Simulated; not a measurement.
# AgSb2F12, a composed functional: a self-consistent calculation at fixed positions

Program: an electronic-structure code (development build), plane waves with its own PAW datasets. The cell is a slab in vacuum. It was generated, and needn't be a real material.

## Input

Lengths are in Å, energies in eV and positions fractional. Keys for the starting density, mixing and convergence are left out.

```yaml
crystal:
  lattice:
    - [5.424195, 0.0, 0.0]
    - [-0.828937, -9.504937, 0.0]
    - [0.0, 0.0, 20.79918596]
  atoms:
    - { symbol: Ag, position: [0.594725, 0.318075, 0.59133016] }
    - { symbol: Sb, position: [0.02647, 0.141523, 0.48411425] }
    - { symbol: Sb, position: [0.539177, 0.674109, 0.48016765] }
    - { symbol: F, position: [0.093952, 0.055394, 0.56276448] }
    - { symbol: F, position: [0.519118, 0.762781, 0.40866984] }
    - { symbol: F, position: [0.370749, 0.267605, 0.50920933] }
    - { symbol: F, position: [0.254987, 0.568369, 0.46666592] }
    - { symbol: F, position: [0.716489, 0.051481, 0.48187801] }
    - { symbol: F, position: [0.888465, 0.758751, 0.49817412] }
    - { symbol: F, position: [0.215123, 0.035384, 0.44589294] }
    - { symbol: F, position: [0.395475, 0.806185, 0.52992436] }
    - { symbol: F, position: [0.88406, 0.303067, 0.52748277] }
    - { symbol: F, position: [0.714754, 0.533297, 0.42944575] }
    - { symbol: F, position: [0.055203, 0.261449, 0.42240701] }
    - { symbol: F, position: [0.582605, 0.545005, 0.55224561] }
kpoints:
  mp_grid: { grid: [4, 2, 1], shift: [0.5, 0.5, 0.0] }
magnetization:
  spin_polarized: false
scf:
  occupations: { method: cold, width: 0.0382 }
  lower_state_search: "off"
hamiltonian:
  pseudopotentials: { kind: paw }
  xc: { exchange: rpbe, correlation: pbe }
efield:
  axis: 3
  dipole_correction: true
  amplitude: -0.087
basis:
  ecutwfc: 420
```

## Result

- Free energy: -30302.7376 eV per cell, -2020.1825 eV per atom (its zero depends on the PAW datasets)
- Energy extrapolated to zero smearing: -30302.7389 eV per cell
- Valence electrons: 133
- k-points at the start of the run: 4
- Spin: not polarised

Electrons near each atom are the smooth valence density's integral over a sphere (radii in Å: Ag 1.40, Sb 1.40, F 0.96). The spheres may overlap, only waves up to 11 Å⁻¹ are summed, and the values aren't ionic charges.

| Atom | Electrons |
|---|---|
| Ag 1 | 17.80 |
| Sb 2 | 15.15 |
| Sb 3 | 14.71 |
| F 4 | 6.74 |
| F 5 | 6.85 |
| F 6 | 6.65 |
| F 7 | 6.78 |
| F 8 | 6.77 |
| F 9 | 6.62 |
| F 10 | 6.87 |
| F 11 | 6.74 |
| F 12 | 6.73 |
| F 13 | 6.60 |
| F 14 | 6.84 |
| F 15 | 6.73 |

Long-wave Fourier components of the smooth valence density, as the integral over the cell of the density times exp(-iG·r), in electrons:

| h k l | d, Å | Re | Im |
|---|---|---|---|
| 0 0 1 | 20.799 | -124 | -0.12 |
| 0 0 2 | 10.400 | 101 | 1.14 |
| 0 1 0 | 9.505 | -5.17 | -14.4 |
| 0 1 1 | 8.645 | 14.5 | 9.68 |
| 0 1 -1 | 8.645 | -6.91 | 14.6 |
| 0 1 2 | 7.016 | -17.8 | -2.13 |
| 0 1 -2 | 7.016 | 17.4 | -10.2 |
| 0 0 3 | 6.933 | -69.6 | -3.41 |
| 0 1 3 | 5.601 | 14.2 | -5.63 |
| 0 1 -3 | 5.601 | -22.8 | 2.87 |
| 1 0 0 | 5.404 | -15.3 | 7.80 |
| 1 0 1 | 5.230 | 7.97 | -12.5 |
| 1 0 -1 | 5.230 | 17.4 | -0.23 |
| 0 0 4 | 5.200 | 38.1 | 6.49 |

This state isn't known to be the ground state.
